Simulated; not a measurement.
# V2O6Y2, LDA +U: a self-consistent calculation at fixed positions

Program: an electronic-structure code (development build), plane waves with its own PAW datasets. The cell is a known structure type with other elements put in, at an estimated volume. It was generated, and needn't be a real material.

## Input

Lengths are in Å, energies in eV and positions fractional. Keys for the starting density, mixing and convergence are left out.

```yaml
crystal:
  lattice:
    - [4.08240928, 0.0, 0.0]
    - [0.0, 4.08240928, 0.0]
    - [0.0, 0.0, 8.16481855]
  symmetry: { detect: false, time_reversal: true }
  atoms:
    - { symbol: V, position: [0.0, 0.0, 0.0], spin: 2.0 }
    - { symbol: V, position: [0.0, 0.0, 0.5], spin: -2.0 }
    - { symbol: O, position: [0.5, 0.0, 0.0] }
    - { symbol: O, position: [0.5, 0.0, 0.5] }
    - { symbol: O, position: [0.0, 0.5, 0.0] }
    - { symbol: O, position: [0.0, 0.5, 0.5] }
    - { symbol: O, position: [0.0, 0.0, 0.25] }
    - { symbol: O, position: [0.0, 0.0, 0.75] }
    - { symbol: "Y", position: [0.5, 0.5, 0.25] }
    - { symbol: "Y", position: [0.5, 0.5, 0.75] }
kpoints:
  mp_grid: { grid: [5, 5, 3], shift: [0.0, 0.0, 0.0] }
magnetization:
  spin_polarized: true
scf:
  occupations: { method: gaussian, width: 0.0762 }
hamiltonian:
  pseudopotentials: { kind: paw }
  xc: lda
  hubbard:
    projectors: all-electron-ortho-atomic
    sites: [{ species: V, l: d, u_eff: 4.06 }]
basis:
  ecutwfc: 420
```

## Result

- Free energy: -16547.0360 eV per cell, -1654.7036 eV per atom (its zero depends on the PAW datasets)
- Energy extrapolated to zero smearing: -16547.0360 eV per cell
- Valence electrons: 84
- k-points at the start of the run: 38
- Spin: collinear
- Total spin moment of the cell: about 0.0 μB

Electrons near each atom are the smooth valence density's integral over a sphere (radii in Å: V 1.40, O 0.95, Y 1.40). The spheres may overlap, only waves up to 11 Å⁻¹ are summed, and the values aren't ionic charges. The spin moments are the program's own, from other spheres that don't overlap.

| Atom | Electrons | Spin moment, μB |
|---|---|---|
| V 1 | 12.60 | 1.55 |
| V 2 | 12.60 | -1.55 |
| O 3 | 5.61 | -0.01 |
| O 4 | 5.61 | 0.01 |
| O 5 | 5.61 | -0.01 |
| O 6 | 5.61 | 0.01 |
| O 7 | 5.61 | 0.00 |
| O 8 | 5.61 | 0.00 |
| Y 9 | 8.45 | 0.00 |
| Y 10 | 8.45 | 0.00 |

Long-wave Fourier components of the smooth valence density, as the integral over the cell of the density times exp(-iG·r), in electrons:

| h k l | d, Å | Re | Im |
|---|---|---|---|
| 0 1 0 | 4.082 | 16.5 | 0.00 |
| 1 0 0 | 4.082 | 16.5 | 0.00 |
| 0 0 2 | 4.082 | 16.5 | 0.00 |
| 0 1 1 | 3.651 | 0.05 | 0.00 |
| 0 1 -1 | 3.651 | -0.05 | 0.00 |
| 1 1 0 | 2.887 | 17.0 | 0.00 |
| 1 -1 0 | 2.887 | 17.0 | 0.00 |
| 0 1 2 | 2.887 | 17.0 | 0.00 |
| 0 1 -2 | 2.887 | 17.0 | 0.00 |
| 1 0 2 | 2.887 | 17.1 | 0.00 |
| 1 0 -2 | 2.887 | 16.9 | 0.00 |
| 1 1 1 | 2.722 | 0.10 | 0.00 |
| 1 1 -1 | 2.722 | 0.05 | 0.00 |
| 1 -1 1 | 2.722 | -0.10 | 0.00 |

This state isn't known to be the ground state.
